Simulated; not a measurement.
# Hg2Nb2Pb2, HSE06: a self-consistent calculation at fixed positions

Program: an electronic-structure code (development build), plane waves with its own PAW datasets. The cell is a known structure type with other elements put in, then strained and with its atoms displaced. It was generated, and needn't be a real material.

## Input

Lengths are in Å, energies in eV and positions fractional. Keys for the starting density, mixing and convergence are left out.

```yaml
crystal:
  lattice:
    - [4.554307, -0.075296, 0.012499]
    - [-2.342362, 4.101271, 0.029277]
    - [0.018758, 0.061563, 6.855017]
  atoms:
    - { symbol: Hg, position: [0.333984, 0.670686, 0.256682] }
    - { symbol: Hg, position: [0.671196, 0.320411, 0.753024] }
    - { symbol: Nb, position: [0.991651, 0.987621, 0.007828] }
    - { symbol: Nb, position: [0.965002, 0.975696, 0.491779] }
    - { symbol: Pb, position: [0.346155, 0.672917, 0.724746] }
    - { symbol: Pb, position: [0.656047, 0.332, 0.276807] }
kpoints:
  mp_grid: { grid: [3, 3, 2], shift: [0, 0, 0] }
magnetization:
  spin_polarized: false
scf:
  occupations: { method: fermi_dirac, width: 0.0538 }
hamiltonian:
  pseudopotentials: { kind: paw }
  xc: hse06
basis:
  ecutwfc: 420
```

## Result

The hybrid ran on the mesh above. Its free energy and density were then corrected to a 5×5×3 mesh, by adding the change that a PBE run showed between the two meshes.

- Free energy: -60556.4431 eV per cell, -10092.7405 eV per atom (its zero depends on the PAW datasets)
- Valence electrons: 94
- k-points at the start of the run: 10
- Spin: not polarised

Electrons near each atom are the smooth valence density's integral over a sphere (radii in Å: Hg 1.40, Nb 1.40, Pb 1.40). The spheres may overlap, only waves up to 11 Å⁻¹ are summed, and the values aren't ionic charges.

| Atom | Electrons |
|---|---|
| Hg 1 | 18.88 |
| Hg 2 | 18.85 |
| Nb 3 | 11.02 |
| Nb 4 | 11.19 |
| Pb 5 | 12.29 |
| Pb 6 | 12.30 |

Long-wave Fourier components of the smooth valence density, as its integral over the cell times exp(-iG·r), in electrons:

| h k l | d, Å | Re | Im |
|---|---|---|---|
| 0 0 1 | 6.854 | -4.39 | -1.12 |
| 0 1 0 | 4.061 | -5.51 | 1.81 |
| 1 -1 0 | 4.028 | -8.07 | 1.05 |
| 1 0 0 | 3.917 | -8.24 | 2.69 |
| 0 1 1 | 3.522 | 11.6 | -1.20 |
| 1 -1 -1 | 3.478 | -6.65 | 0.60 |
| 1 -1 1 | 3.467 | 9.43 | -3.34 |
| 0 1 -1 | 3.467 | -8.48 | -1.41 |
| 0 0 2 | 3.427 | -28.3 | 1.89 |
| 1 0 1 | 3.421 | -8.23 | -1.18 |
| 1 0 -1 | 3.381 | 11.8 | -0.16 |
| 0 1 2 | 2.643 | 30.4 | 0.80 |
| 1 -1 -2 | 2.615 | 25.6 | 0.47 |
| 1 -1 2 | 2.606 | 31.8 | -0.97 |

This state isn't known to be the ground state.
